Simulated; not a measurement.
# S7Ta, r2SCAN: a self-consistent calculation at fixed positions

Program: an electronic-structure code (development build), plane waves with its own PAW datasets. The cell is a known structure type with other elements put in, then strained and with its atoms displaced. It was generated, and needn't be a real material.

## Input

Lengths are in Å, energies in eV and positions fractional. Keys for the starting density, mixing and convergence are left out.

```yaml
crystal:
  lattice:
    - [-3.602243, 3.593049, 3.640231]
    - [3.623973, -3.555679, 3.624591]
    - [3.630442, 3.583878, -3.602861]
  atoms:
    - { symbol: S, position: [0.349202, 0.345942, 0.376419] }
    - { symbol: S, position: [0.635023, 0.003635, 0.994276] }
    - { symbol: S, position: [0.018479, 0.98201, 0.655503] }
    - { symbol: S, position: [0.991876, 0.646974, 0.015972] }
    - { symbol: S, position: [0.004128, 0.494963, 0.487808] }
    - { symbol: S, position: [0.516713, 0.014442, 0.524735] }
    - { symbol: S, position: [0.512798, 0.516901, 0.006991] }
    - { symbol: Ta, position: [0.986652, 0.992687, 0.010979] }
kpoints:
  mp_grid: { grid: [4, 4, 4], shift: [0.5, 0.5, 0.0] }
magnetization:
  spin_polarized: false
scf:
  occupations: { method: fermi_dirac }
  lower_state_search: "off"
hamiltonian:
  pseudopotentials: { kind: paw }
  xc: r2scan
basis:
  ecutwfc: 500
```

## Result

- Free energy: -16279.8642 eV per cell, -2034.9830 eV per atom (its zero depends on the PAW datasets)
- Energy extrapolated to zero smearing: -16279.7121 eV per cell
- Valence electrons: 55
- k-points at the start of the run: 32
- Spin: not polarised

Electrons near each atom are the smooth valence density's integral over a sphere (radii in Å: S 1.32, Ta 1.40). The spheres may overlap, only waves up to 11 Å⁻¹ are summed, and the values aren't ionic charges.

| Atom | Electrons |
|---|---|
| S 1 | 5.17 |
| S 2 | 5.25 |
| S 3 | 5.17 |
| S 4 | 5.28 |
| S 5 | 4.79 |
| S 6 | 4.80 |
| S 7 | 4.79 |
| Ta 8 | 11.70 |

Long-wave Fourier components of the smooth valence density, as its integral over the cell times exp(-iG·r), in electrons:

| h k l | d, Å | Re | Im |
|---|---|---|---|
| 0 1 0 | 5.148 | 9.07 | 0.70 |
| 1 0 0 | 5.132 | 8.78 | 0.97 |
| 0 0 1 | 5.122 | 8.62 | -0.23 |
| 1 0 -1 | 5.118 | 8.38 | 3.83 |
| 1 -1 0 | 5.082 | 8.67 | -0.74 |
| 0 1 -1 | 5.079 | 8.99 | 0.83 |
| 1 1 -1 | 3.632 | 9.91 | -0.10 |
| 1 -1 -1 | 3.627 | 9.16 | 0.75 |
| 1 -1 1 | 3.588 | 9.57 | -0.22 |
| 1 1 0 | 2.979 | 2.50 | 7.12 |
| 0 1 1 | 2.976 | 3.39 | 7.73 |
| 1 0 1 | 2.962 | 3.29 | 6.06 |
| 2 0 -1 | 2.959 | 3.15 | -4.26 |
| 1 0 -2 | 2.954 | 2.07 | 6.94 |

This state isn't known to be the ground state.
